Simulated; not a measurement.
# CaCuCl3, HSE06: a self-consistent calculation at fixed positions

Program: an electronic-structure code (development build), plane waves with its own PAW datasets. The cell is a known structure type with other elements put in, at an estimated volume. It was generated, and needn't be a real material.

## Input

Lengths are in Å, energies in eV and positions fractional. Keys for the starting density, mixing and convergence are left out.

```yaml
crystal:
  lattice:
    - [4.78993642, 0.0, 0.0]
    - [0.0, 4.78993642, 0.0]
    - [0.0, 0.0, 4.78993642]
  atoms:
    - { symbol: Ca, position: [0.0, 0.0, 0.0] }
    - { symbol: Cu, position: [0.5, 0.5, 0.5] }
    - { symbol: Cl, position: [0.0, 0.5, 0.5] }
    - { symbol: Cl, position: [0.5, 0.0, 0.5] }
    - { symbol: Cl, position: [0.5, 0.5, 0.0] }
kpoints:
  mp_grid: { grid: [1, 1, 1], shift: [0, 0, 0] }
magnetization:
  spin_polarized: true
scf:
  occupations: { method: fermi_dirac, width: 0.0248 }
hamiltonian:
  pseudopotentials: { kind: paw }
  xc: hse06
basis:
  ecutwfc: 420
```

## Result

The hybrid ran on the mesh above. Its free energy and density were then corrected to a 4×4×4 mesh, by adding the change that a PBE run showed between the two meshes.

- Free energy: -11689.4396 eV per cell, -2337.8879 eV per atom (its zero depends on the PAW datasets)
- Valence electrons: 50
- k-points at the start of the run: 1
- Spin: collinear, with every site's spin moment under 0.01 μB

Electrons near each atom are the smooth valence density's integral over a sphere (radii in Å: Ca 1.40, Cu 1.40, Cl 1.28). The spheres may overlap, only waves up to 11 Å⁻¹ are summed, and the values aren't ionic charges.

| Atom | Electrons |
|---|---|
| Ca 1 | 8.08 |
| Cu 2 | 18.75 |
| Cl 3 | 6.30 |
| Cl 4 | 6.30 |
| Cl 5 | 6.30 |

Long-wave Fourier components of the smooth valence density, as its integral over the cell times exp(-iG·r), in electrons:

| h k l | d, Å | Re | Im |
|---|---|---|---|
| 0 0 1 | 4.790 | -15.1 | 0.00 |
| 0 1 0 | 4.790 | -15.1 | 0.00 |
| 1 0 0 | 4.790 | -15.1 | 0.00 |
| 0 1 1 | 3.387 | 17.2 | 0.00 |
| 0 1 -1 | 3.387 | 17.2 | 0.00 |
| 1 0 1 | 3.387 | 17.2 | 0.00 |
| 1 0 -1 | 3.387 | 17.2 | 0.00 |
| 1 1 0 | 3.387 | 17.2 | 0.00 |
| 1 -1 0 | 3.387 | 17.2 | 0.00 |
| 1 1 1 | 2.765 | 0.38 | 0.00 |
| 1 1 -1 | 2.765 | 0.38 | 0.00 |
| 1 -1 1 | 2.765 | 0.38 | 0.00 |
| 1 -1 -1 | 2.765 | 0.38 | 0.00 |
| 0 0 2 | 2.395 | 24.6 | 0.00 |

This state isn't known to be the ground state.
